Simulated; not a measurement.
# Cl4Cu4S4Hg4, r2SCAN: a self-consistent calculation at fixed positions

Program: an electronic-structure code (development build), plane waves with its own PAW datasets. The cell is a slab in vacuum. It was generated, and needn't be a real material.

## Input

Lengths are in Å, energies in eV and positions fractional. Keys for the starting density, mixing and convergence are left out.

```yaml
crystal:
  lattice:
    - [4.263094, 0.0, 0.0]
    - [0.171716, -10.005049, 0.0]
    - [0.0, 0.0, 24.09508401]
  atoms:
    - { symbol: Cl, position: [0.054554, 0.271202, 0.63528941] }
    - { symbol: Cl, position: [0.990641, 0.760832, 0.64723095] }
    - { symbol: Cu, position: [0.00311, 0.116609, 0.53387185] }
    - { symbol: Cu, position: [0.014361, 0.401118, 0.53021202] }
    - { symbol: Cu, position: [0.027726, 0.596081, 0.37469563] }
    - { symbol: Cu, position: [0.035795, 0.899457, 0.3716924] }
    - { symbol: Cl, position: [0.027047, 0.254277, 0.46209479] }
    - { symbol: Cl, position: [0.018272, 0.758882, 0.45007772] }
    - { symbol: S, position: [0.479389, 0.02352, 0.35276906] }
    - { symbol: S, position: [0.48401, 0.48903, 0.36506089] }
    - { symbol: S, position: [0.476768, 0.496386, 0.53669993] }
    - { symbol: S, position: [0.567776, 0.98541, 0.53803304] }
    - { symbol: Hg, position: [0.543239, 0.24399, 0.36308197] }
    - { symbol: Hg, position: [0.541851, 0.755073, 0.53710916] }
    - { symbol: Hg, position: [0.553725, 0.01364, 0.64365081] }
    - { symbol: Hg, position: [0.52889, 0.50464, 0.64348728] }
kpoints:
  mp_grid: { grid: [4, 2, 1], shift: [0.0, 0.0, 0.0] }
magnetization:
  spin_polarized: false
scf:
  occupations: { method: gaussian, width: 0.0252 }
  lower_state_search: "off"
hamiltonian:
  pseudopotentials: { kind: paw }
  xc: r2scan
efield:
  axis: 3
  dipole_correction: true
basis:
  ecutwfc: 500
```

## Result

- Free energy: -89794.9631 eV per cell, -5612.1852 eV per atom (its zero depends on the PAW datasets)
- Energy extrapolated to zero smearing: -89794.9615 eV per cell
- Valence electrons: 208
- k-points at the start of the run: 6
- Spin: not polarised

Electrons near each atom are the smooth valence density's integral over a sphere (radii in Å: Cl 1.28, Cu 1.40, S 1.32, Hg 1.40). The spheres may overlap, only waves up to 11 Å⁻¹ are summed, and the values aren't ionic charges.

| Atom | Electrons |
|---|---|
| Cl 1 | 6.10 |
| Cl 2 | 6.09 |
| Cu 3 | 18.37 |
| Cu 4 | 18.54 |
| Cu 5 | 18.27 |
| Cu 6 | 18.18 |
| Cl 7 | 6.30 |
| Cl 8 | 6.22 |
| S 9 | 5.36 |
| S 10 | 5.26 |
| S 11 | 5.27 |
| S 12 | 5.33 |
| Hg 13 | 18.64 |
| Hg 14 | 18.54 |
| Hg 15 | 18.37 |
| Hg 16 | 18.37 |

Long-wave Fourier components of the smooth valence density, as the integral over the cell of the density times exp(-iG·r), in electrons:

| h k l | d, Å | Re | Im |
|---|---|---|---|
| 0 0 1 | 24.095 | -161 | 1.72 |
| 0 0 2 | 12.047 | 55.4 | -4.67 |
| 0 1 0 | 10.005 | -0.61 | -3.54 |
| 0 1 1 | 9.240 | 2.28 | 2.22 |
| 0 1 -1 | 9.240 | 0.22 | 4.04 |
| 0 0 3 | 8.032 | 35.7 | 12.0 |
| 0 1 2 | 7.697 | -6.31 | -2.46 |
| 0 1 -2 | 7.697 | 1.69 | -3.15 |
| 0 1 3 | 6.263 | 9.84 | 5.69 |
| 0 1 -3 | 6.263 | -5.37 | 2.77 |
| 0 0 4 | 6.024 | -57.0 | -26.8 |
| 0 1 4 | 5.161 | -8.85 | -10.4 |
| 0 1 -4 | 5.161 | 7.45 | -4.90 |
| 0 2 0 | 5.003 | 14.3 | -1.05 |

This state isn't known to be the ground state.
